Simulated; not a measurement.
# PbOSr3, a composed functional: a self-consistent calculation at fixed positions

Program: an electronic-structure code (development build), plane waves with its own PAW datasets. The cell is a known structure type with other elements put in, at an estimated volume, with no exact symmetry. It was generated, and needn't be a real material.

## Input

Lengths are in Å, energies in eV and positions fractional. Keys for the starting density, mixing and convergence are left out.

```yaml
crystal:
  lattice:
    - [5.16527386, -0.02848303, -0.05930611]
    - [-0.02848303, 5.05596811, 0.0381181]
    - [-0.05930611, 0.0381181, 4.940623]
  atoms:
    - { symbol: Pb, position: [0.016115, 0.975786, 0.006212] }
    - { symbol: O, position: [0.516776, 0.509899, 0.493978] }
    - { symbol: Sr, position: [0.98663, 0.485871, 0.490014] }
    - { symbol: Sr, position: [0.501645, 0.979898, 0.518533] }
    - { symbol: Sr, position: [0.485496, 0.503066, 0.98053] }
kpoints:
  mp_grid: { grid: [4, 4, 4], shift: [0.0, 0.5, 0.0] }
magnetization:
  spin_polarized: false
scf:
  occupations: { method: fermi_dirac }
  lower_state_search: "off"
hamiltonian:
  pseudopotentials: { kind: paw }
  xc: { exchange: { rpw86: 0.71, rpbe: 0.29 }, correlation: lda }
basis:
  ecutwfc: 420
```

## Result

- Free energy: -23499.2131 eV per cell, -4699.8426 eV per atom (its zero depends on the PAW datasets)
- Energy extrapolated to zero smearing: -23499.2081 eV per cell
- Valence electrons: 50
- k-points at the start of the run: 32
- Spin: not polarised

Electrons near each atom are the smooth valence density's integral over a sphere (radii in Å: Pb 1.40, O 0.95, Sr 1.40). The spheres may overlap, only waves up to 11 Å⁻¹ are summed, and the values aren't ionic charges.

| Atom | Electrons |
|---|---|
| Pb 1 | 12.26 |
| O 2 | 5.72 |
| Sr 3 | 8.13 |
| Sr 4 | 8.15 |
| Sr 5 | 8.16 |

Long-wave Fourier components of the smooth valence density, as the integral over the cell of the density times exp(-iG·r), in electrons:

| h k l | d, Å | Re | Im |
|---|---|---|---|
| 1 0 0 | 5.164 | -1.57 | -0.53 |
| 0 1 0 | 5.055 | -1.71 | 2.47 |
| 0 0 1 | 4.939 | -1.55 | 0.61 |
| 1 -1 0 | 3.632 | 8.25 | -1.08 |
| 1 0 -1 | 3.612 | 8.41 | -0.66 |
| 1 1 0 | 3.593 | 8.50 | -1.62 |
| 0 1 1 | 3.560 | 8.32 | 1.08 |
| 1 0 1 | 3.528 | 8.41 | -4.25 |
| 0 1 -1 | 3.507 | 8.35 | 0.76 |
| 1 -1 -1 | 2.965 | 16.4 | -1.66 |
| 1 1 -1 | 2.913 | 16.0 | 2.89 |
| 1 1 1 | 2.898 | 15.9 | 2.58 |
| 1 -1 1 | 2.889 | 15.4 | -1.87 |
| 2 0 0 | 2.582 | 21.5 | -0.88 |

This state isn't known to be the ground state.
